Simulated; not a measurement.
# Ti2Cl2O2, PBE +U: a self-consistent calculation at fixed positions

Program: an electronic-structure code (development build), plane waves with its own PAW datasets. The cell is strained, with displaced atoms. It was generated, and needn't be a real material.

## Input

Lengths are in Å, energies in eV and positions fractional. Keys for the starting density, mixing and convergence are left out.

```yaml
crystal:
  lattice:
    - [3.898465, 0.029231, 0.046425]
    - [0.026069, 3.434344, -0.025714]
    - [0.098363, -0.061091, 8.485443]
  atoms:
    - { symbol: Ti, position: [0.999748, 0.469783, 0.114864] }
    - { symbol: Ti, position: [0.514782, 0.96562, 0.87851] }
    - { symbol: Cl, position: [0.978915, 0.003423, 0.296555] }
    - { symbol: Cl, position: [0.426839, 0.495431, 0.708951] }
    - { symbol: O, position: [0.964312, 0.986713, 0.946745] }
    - { symbol: O, position: [0.487613, 0.542867, 0.053872] }
kpoints:
  mp_grid: { grid: [5, 5, 2], shift: [0.5, 0.0, 0.0] }
magnetization:
  spin_polarized: true
scf:
  occupations: { method: fermi_dirac }
hamiltonian:
  pseudopotentials: { kind: paw }
  xc: pbe
  hubbard:
    projectors: all-electron-ortho-atomic
    sites: [{ species: Ti, l: d, u_eff: 4.21 }]
basis:
  ecutwfc: 420
```

## Result

- Free energy: -8295.9523 eV per cell, -1382.6587 eV per atom (its zero depends on the PAW datasets)
- Energy extrapolated to zero smearing: -8295.9523 eV per cell
- Valence electrons: 50
- k-points at the start of the run: 26
- Spin: collinear
- Total spin moment of the cell: about 2.0 μB

Electrons near each atom are the smooth valence density's integral over a sphere (radii in Å: Ti 1.40, Cl 1.28, O 0.95). The spheres may overlap, only waves up to 11 Å⁻¹ are summed, and the values aren't ionic charges. The spin moments are the program's own, from other spheres that don't overlap.

| Atom | Electrons | Spin moment, μB |
|---|---|---|
| Ti 1 | 11.16 | 0.70 |
| Ti 2 | 11.40 | 0.65 |
| Cl 3 | 6.37 | 0.00 |
| Cl 4 | 6.40 | 0.00 |
| O 5 | 5.77 | -0.02 |
| O 6 | 5.75 | -0.02 |

Long-wave Fourier components of the smooth valence density, as its integral over the cell times exp(-iG·r), in electrons:

| h k l | d, Å | Re | Im |
|---|---|---|---|
| 0 0 1 | 8.483 | 23.7 | 0.36 |
| 0 0 2 | 4.242 | 1.32 | 0.35 |
| 1 0 0 | 3.897 | 0.34 | 0.10 |
| 1 0 1 | 3.574 | 1.30 | -14.1 |
| 1 0 -1 | 3.510 | -1.45 | 16.9 |
| 0 1 0 | 3.434 | 0.14 | 1.73 |
| 0 1 -1 | 3.200 | 1.55 | -3.79 |
| 0 1 1 | 3.167 | -1.93 | 7.24 |
| 1 0 2 | 2.904 | -2.04 | -3.81 |
| 1 0 -2 | 2.837 | 2.72 | 6.71 |
| 0 0 3 | 2.828 | 0.89 | -0.77 |
| 0 1 -2 | 2.689 | 1.82 | -19.8 |
| 0 1 2 | 2.650 | -2.41 | 21.8 |
| 1 1 0 | 2.596 | 0.47 | 0.03 |

This state isn't known to be the ground state.
